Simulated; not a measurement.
# HgAs2O6, HSE06: a self-consistent calculation at fixed positions

Program: an electronic-structure code (development build), plane waves with its own PAW datasets. The cell matches entry 8101392 of the Crystallography Open Database, at 1.000 times its volume per atom.

## Input

Lengths are in Å, energies in eV and positions fractional. Keys for the starting density, mixing and convergence are left out.

```yaml
crystal:
  lattice:
    - [4.84987, 0.0, 0.0]
    - [-2.424935, 4.200114, 0.0]
    - [0.0, 0.0, 4.984961]
  atoms:
    - { symbol: Hg, position: [0.0, 0.0, 0.0] }
    - { symbol: As, position: [0.3333, 0.6667, 0.5] }
    - { symbol: As, position: [0.6667, 0.3333, 0.5] }
    - { symbol: O, position: [0.38, 0.0, 0.2955] }
    - { symbol: O, position: [0.0, 0.38, 0.2955] }
    - { symbol: O, position: [0.62, 0.62, 0.2955] }
    - { symbol: O, position: [0.0, 0.62, 0.7045] }
    - { symbol: O, position: [0.62, 0.0, 0.7045] }
    - { symbol: O, position: [0.38, 0.38, 0.7045] }
kpoints:
  mp_grid: { grid: [3, 3, 2], shift: [0, 0, 0] }
magnetization:
  spin_polarized: false
scf:
  occupations: { method: fermi_dirac, width: 0.1438 }
hamiltonian:
  pseudopotentials: { kind: paw }
  xc: hse06
basis:
  ecutwfc: 420
```

## Result

The hybrid ran on the mesh above. Its free energy and density were then corrected to a 4×4×4 mesh, by adding the change that a PBE run showed between the two meshes.

- Free energy: -26928.6646 eV per cell, -2992.0738 eV per atom (its zero depends on the PAW datasets)
- Valence electrons: 86
- k-points at the start of the run: 8
- Spin: not polarised

Electrons near each atom are the smooth valence density's integral over a sphere (radii in Å: Hg 1.40, As 1.40, O 0.95). The spheres may overlap, only waves up to 11 Å⁻¹ are summed, and the values aren't ionic charges.

| Atom | Electrons |
|---|---|
| Hg 1 | 18.35 |
| As 2 | 16.34 |
| As 3 | 16.34 |
| O 4 | 5.83 |
| O 5 | 5.83 |
| O 6 | 5.83 |
| O 7 | 5.83 |
| O 8 | 5.83 |
| O 9 | 5.83 |

Long-wave Fourier components of the smooth valence density, as its integral over the cell times exp(-iG·r), in electrons:

| h k l | d, Å | Re | Im |
|---|---|---|---|
| 0 0 1 | 4.985 | -17.4 | 0.00 |
| 0 1 0 | 4.200 | -0.98 | 0.00 |
| 1 0 0 | 4.200 | -0.98 | 0.00 |
| 1 -1 0 | 4.200 | -1.00 | 0.00 |
| 0 1 1 | 3.212 | 24.4 | 0.00 |
| 0 1 -1 | 3.212 | 24.4 | 0.00 |
| 1 0 1 | 3.212 | 24.4 | 0.00 |
| 1 0 -1 | 3.212 | 24.4 | 0.00 |
| 1 -1 1 | 3.212 | 24.5 | 0.00 |
| 1 -1 -1 | 3.212 | 24.5 | 0.00 |
| 0 0 2 | 2.493 | 8.30 | 0.00 |
| 1 1 0 | 2.425 | 16.4 | 0.00 |
| 1 -2 0 | 2.425 | 16.4 | 0.00 |
| 2 -1 0 | 2.425 | 16.4 | 0.00 |

This state isn't known to be the ground state.
